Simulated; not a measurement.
# CH4Cl2F2, PBE: a self-consistent calculation at fixed positions

Program: an electronic-structure code (development build), plane waves with its own PAW datasets. The cell is a crystal's, with a point defect. It was generated, and needn't be a real material.

## Input

Lengths are in Å, energies in eV and positions fractional. Keys for the starting density, mixing and convergence are left out.

```yaml
crystal:
  lattice:
    - [6.796417, -0.009285, 0.0267]
    - [-0.00569, 4.214135, 0.00074]
    - [-1.556382, 0.003002, 4.757726]
  atoms:
    - { symbol: C, position: [0.179565, 0.865426, 0.330771] }
    - { symbol: H, position: [0.148356, 0.650255, 0.311412] }
    - { symbol: H, position: [0.83155, 0.118589, 0.701054] }
    - { symbol: H, position: [0.280131, 0.84772, 0.569691] }
    - { symbol: H, position: [0.737216, 0.408339, 0.425198] }
    - { symbol: Cl, position: [0.360465, 0.015043, 0.163129] }
    - { symbol: Cl, position: [0.604151, 0.489685, 0.812452] }
    - { symbol: F, position: [0.033014, 0.05646, 0.279525] }
    - { symbol: F, position: [0.951497, 0.569685, 0.707487] }
kpoints:
  mp_grid: { grid: [3, 4, 4], shift: [0.5, 0.5, 0.5] }
magnetization:
  spin_polarized: false
scf:
  occupations: { method: fermi_dirac }
  lower_state_search: "off"
hamiltonian:
  pseudopotentials: { kind: paw }
  xc: pbe
basis:
  ecutwfc: 420
```

## Result

- Free energy: -4082.8840 eV per cell, -453.6538 eV per atom (its zero depends on the PAW datasets)
- Energy extrapolated to zero smearing: -4082.8517 eV per cell
- Valence electrons: 36
- k-points at the start of the run: 24
- Spin: not polarised

Electrons near each atom are the smooth valence density's integral over a sphere (radii in Å: C 1.06, H 0.66, Cl 1.28, F 0.96). The spheres may overlap, only waves up to 11 Å⁻¹ are summed, and the values aren't ionic charges.

| Atom | Electrons |
|---|---|
| C 1 | 5.36 |
| H 2 | 1.12 |
| H 3 | 0.32 |
| H 4 | 0.78 |
| H 5 | 0.32 |
| Cl 6 | 6.30 |
| Cl 7 | 5.94 |
| F 8 | 6.97 |
| F 9 | 6.49 |

Long-wave Fourier components of the smooth valence density, as its integral over the cell times exp(-iG·r), in electrons:

| h k l | d, Å | Re | Im |
|---|---|---|---|
| 1 0 0 | 6.468 | 6.38 | -3.55 |
| 0 0 1 | 4.764 | -1.44 | -2.32 |
| 1 0 -1 | 4.563 | 5.60 | 2.85 |
| 0 1 0 | 4.214 | 1.85 | 2.43 |
| 1 -1 0 | 3.535 | -0.66 | -11.9 |
| 1 1 0 | 3.527 | 3.47 | -8.33 |
| 1 0 1 | 3.373 | -15.6 | -1.52 |
| 2 0 0 | 3.234 | 6.90 | -0.82 |
| 2 0 -1 | 3.165 | 1.04 | -1.11 |
| 0 1 1 | 3.157 | -1.99 | -18.6 |
| 0 1 -1 | 3.156 | 2.31 | 15.0 |
| 1 -1 -1 | 3.099 | -0.25 | 3.75 |
| 1 1 -1 | 3.093 | 2.36 | 5.54 |
| 1 -1 1 | 2.635 | 3.29 | -3.91 |

This state isn't known to be the ground state.
